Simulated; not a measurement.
# CoO2H2, BLYP: a self-consistent calculation at fixed positions

Program: an electronic-structure code (development build), plane waves with its own PAW datasets. The system is an isolated atom, molecule or cluster in a periodic box.

## Input

Lengths are in Å, energies in eV and positions fractional. Keys for the starting density, mixing and convergence are left out.

```yaml
crystal:
  lattice:
    - [16.525647, 0.0, 0.0]
    - [0.0, 16.525647, 0.0]
    - [0.0, 0.0, 16.525647]
  atoms:
    - { symbol: Co, position: [0.5, 0.5, 0.5], spin: 3 }
    - { symbol: O, position: [0.5, 0.5, 0.618960696] }
    - { symbol: H, position: [0.5, 0.553250564, 0.643770618] }
    - { symbol: O, position: [0.5, 0.5, 0.381039304] }
    - { symbol: H, position: [0.5, 0.553250564, 0.356229382] }
kpoints:
  mp_grid: { grid: [1, 1, 1], shift: [0.0, 0.0, 0.0] }
magnetization:
  spin_polarized: true
scf:
  occupations: { method: cold, width: 0.1203 }
hamiltonian:
  pseudopotentials: { kind: paw }
  xc: blyp
basis:
  ecutwfc: 420
```

## Result

- Free energy: -6301.9075 eV per cell, -1260.3815 eV per atom (its zero depends on the PAW datasets)
- Energy extrapolated to zero smearing: -6301.9075 eV per cell
- Valence electrons: 31
- k-points at the start of the run: 1
- Spin: collinear
- Total spin moment of the cell: about 3.0 μB

Electrons near each atom are the smooth valence density's integral over a sphere (radii in Å: Co 1.39, O 0.95, H 0.66). The spheres may overlap, only waves up to 11 Å⁻¹ are summed, and the values aren't ionic charges. The spin moments are the program's own, from other spheres that don't overlap.

| Atom | Electrons | Spin moment, μB |
|---|---|---|
| Co 1 | 16.05 | 2.35 |
| O 2 | 5.71 | 0.08 |
| H 3 | 1.04 | 0.00 |
| O 4 | 5.71 | 0.08 |
| H 5 | 1.04 | 0.00 |

Long-wave Fourier components of the smooth valence density, as its integral over the cell times exp(-iG·r), in electrons:

| h k l | d, Å | Re | Im |
|---|---|---|---|
| 0 0 1 | 16.526 | -26.6 | 0.00 |
| 0 1 0 | 16.526 | -30.5 | 0.48 |
| 1 0 0 | 16.526 | -30.6 | 0.00 |
| 0 1 1 | 11.685 | 26.3 | -0.33 |
| 0 1 -1 | 11.685 | 26.3 | -0.33 |
| 1 0 1 | 11.685 | 26.3 | 0.00 |
| 1 0 -1 | 11.685 | 26.3 | 0.00 |
| 1 1 0 | 11.685 | 30.2 | -0.48 |
| 1 -1 0 | 11.685 | 30.2 | 0.48 |
| 1 1 1 | 9.541 | -25.9 | 0.32 |
| 1 1 -1 | 9.541 | -25.9 | 0.32 |
| 1 -1 1 | 9.541 | -25.9 | -0.32 |
| 1 -1 -1 | 9.541 | -25.9 | -0.32 |
| 0 0 2 | 8.263 | 16.4 | 0.00 |

This state isn't known to be the ground state.
